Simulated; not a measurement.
# Te4Ni4, PBE with spin-orbit coupling: a self-consistent calculation at fixed positions

Program: an electronic-structure code (development build), plane waves with its own PAW datasets. The cell is a known structure type with other elements put in, at an estimated volume. It was generated, and needn't be a real material.

## Input

Lengths are in Å, energies in eV and positions fractional. Keys for the starting density, mixing and convergence are left out.

```yaml
crystal:
  lattice:
    - [2.086698, 3.614263, 6.720432]
    - [-2.086698, 3.614263, 0.0]
    - [2.086698, 3.614263, -6.720432]
  atoms:
    - { symbol: Te, position: [0.291665, 0.33334, 0.041665] }
    - { symbol: Te, position: [0.791665, 0.33334, 0.541665] }
    - { symbol: Te, position: [0.208335, 0.66666, 0.458335] }
    - { symbol: Te, position: [0.708335, 0.66666, 0.958335] }
    - { symbol: Ni, position: [0.0, 0.0, 0.0], spin: 2, spin_axis: [-0.90552, -0.33559, -0.25963] }
    - { symbol: Ni, position: [0.5, 0.0, 0.5], spin: 2, spin_axis: [-0.90552, -0.33559, -0.25963] }
    - { symbol: Ni, position: [0.25, 0.0, 0.75], spin: 2, spin_axis: [-0.90552, -0.33559, -0.25963] }
    - { symbol: Ni, position: [0.75, 0.0, 0.25], spin: 2, spin_axis: [-0.90552, -0.33559, -0.25963] }
kpoints:
  mp_grid: { grid: [3, 5, 3], shift: [0.5, 0.5, 0.5] }
magnetization:
  noncollinear: true
  spin_orbit: true
scf:
  occupations: { method: fermi_dirac }
hamiltonian:
  pseudopotentials: { kind: paw_fr }
  xc: pbe
basis:
  ecutwfc: 420
```

## Result

- Free energy: -51288.7217 eV per cell, -6411.0902 eV per atom (its zero depends on the PAW datasets)
- Energy extrapolated to zero smearing: -51288.5979 eV per cell
- Valence electrons: 136
- k-points at the start of the run: 23
- Spin: spinor wavefunctions
- Total spin moment of the cell: about (0.0, 0.0, 0.0) μB

Electrons near each atom are the smooth valence density's integral over a sphere (radii in Å: Te 1.40, Ni 1.38). The spheres may overlap, only waves up to 11 Å⁻¹ are summed, and the values aren't ionic charges. The spin moments are the program's own, under a smooth weight round each atom that overlaps its neighbours', so an atom can show some of a neighbour's spin and they needn't add up to the total.

| Atom | Electrons | Spin moment (x, y, z), μB |
|---|---|---|
| Te 1 | 13.96 | 0.00, 0.00, 0.00 |
| Te 2 | 13.96 | 0.00, 0.00, 0.00 |
| Te 3 | 13.96 | 0.00, 0.00, 0.00 |
| Te 4 | 13.96 | 0.00, 0.00, 0.00 |
| Ni 5 | 17.06 | -0.01, 0.01, -0.61 |
| Ni 6 | 17.06 | -0.01, 0.01, -0.61 |
| Ni 7 | 17.06 | -0.01, 0.00, 0.61 |
| Ni 8 | 17.06 | -0.01, 0.00, 0.61 |

Long-wave Fourier components of the smooth valence density, as its integral over the cell times exp(-iG·r), in electrons:

| h k l | d, Å | Re | Im |
|---|---|---|---|
| 0 1 0 | 3.614 | 37.0 | 0.00 |
| 1 0 1 | 3.614 | 37.0 | 0.00 |
| 1 1 1 | 3.614 | 37.0 | 0.00 |
| 2 0 -2 | 3.360 | 16.1 | 0.00 |
| 0 0 2 | 3.183 | 34.0 | 0.00 |
| 1 1 -1 | 3.183 | -34.0 | 0.00 |
| 1 -1 -1 | 3.183 | 34.0 | 0.00 |
| 2 0 0 | 3.183 | -34.0 | 0.00 |
| 0 1 2 | 3.183 | -34.0 | 0.00 |
| 2 1 0 | 3.183 | 34.0 | 0.00 |
| 2 1 -2 | 2.461 | 64.0 | 0.00 |
| 1 0 -3 | 2.461 | 64.0 | 0.00 |
| 2 -1 -2 | 2.461 | 64.0 | 0.00 |
| 3 0 -1 | 2.461 | 64.0 | 0.00 |

This state isn't known to be the ground state.
